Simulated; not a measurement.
# In2Fe2O6, r2SCAN: a self-consistent calculation at fixed positions

Program: an electronic-structure code (development build), plane waves with its own PAW datasets. The cell matches entry 2009424 of the Crystallography Open Database, at 0.960 times its volume per atom.

## Input

Lengths are in Å, energies in eV and positions fractional. Keys for the starting density, mixing and convergence are left out.

```yaml
crystal:
  lattice:
    - [3.2824151, 0.0, 0.0]
    - [-1.64120755, 2.8426583, 0.0]
    - [0.0, 0.0, 12.01184365]
  atoms:
    - { symbol: In, position: [0.0, 0.0, 0.0] }
    - { symbol: In, position: [0.0, 0.0, 0.5] }
    - { symbol: Fe, position: [0.66667, 0.33333, 0.25] }
    - { symbol: Fe, position: [0.33333, 0.66667, 0.75] }
    - { symbol: O, position: [0.66667, 0.33333, 0.085] }
    - { symbol: O, position: [0.33333, 0.66667, 0.585] }
    - { symbol: O, position: [0.66667, 0.33333, 0.415] }
    - { symbol: O, position: [0.33333, 0.66667, 0.915] }
    - { symbol: O, position: [0.0, 0.0, 0.25] }
    - { symbol: O, position: [0.0, 0.0, 0.75] }
kpoints:
  mp_grid: { grid: [6, 6, 2], shift: [0.0, 0.0, 0.0] }
magnetization:
  spin_polarized: false
scf:
  occupations: { method: fermi_dirac }
  lower_state_search: "off"
hamiltonian:
  pseudopotentials: { kind: paw }
  xc: r2scan
basis:
  ecutwfc: 500
```

## Result

- Free energy: -23604.6836 eV per cell, -2360.4684 eV per atom (its zero depends on the PAW datasets)
- Energy extrapolated to zero smearing: -23604.5088 eV per cell
- Valence electrons: 94
- k-points at the start of the run: 14
- Spin: not polarised

Electrons near each atom are the smooth valence density's integral over a sphere (radii in Å: In 1.40, Fe 1.40, O 0.95). The spheres may overlap, only waves up to 11 Å⁻¹ are summed, and the values aren't ionic charges.

| Atom | Electrons |
|---|---|
| In 1 | 11.72 |
| In 2 | 11.72 |
| Fe 3 | 16.37 |
| Fe 4 | 16.37 |
| O 5 | 5.76 |
| O 6 | 5.76 |
| O 7 | 5.76 |
| O 8 | 5.76 |
| O 9 | 5.70 |
| O 10 | 5.70 |

Long-wave Fourier components of the smooth valence density, as its integral over the cell times exp(-iG·r), in electrons:

| h k l | d, Å | Re | Im |
|---|---|---|---|
| 0 0 2 | 6.006 | -7.12 | 0.00 |
| 0 0 4 | 3.003 | 36.7 | 0.00 |
| 0 1 0 | 2.843 | 3.33 | 0.00 |
| 1 0 0 | 2.843 | 3.33 | 0.00 |
| 1 -1 0 | 2.843 | 3.33 | 0.00 |
| 0 1 1 | 2.766 | -26.3 | 0.00 |
| 0 1 -1 | 2.766 | 26.3 | 0.00 |
| 1 0 1 | 2.766 | 26.3 | 0.00 |
| 1 0 -1 | 2.766 | -26.3 | 0.00 |
| 1 -1 1 | 2.766 | -26.3 | 0.00 |
| 1 -1 -1 | 2.766 | 26.3 | 0.00 |
| 0 1 2 | 2.569 | 11.5 | 0.00 |
| 0 1 -2 | 2.569 | 11.5 | 0.00 |
| 1 0 2 | 2.569 | 11.5 | 0.00 |

This state isn't known to be the ground state.
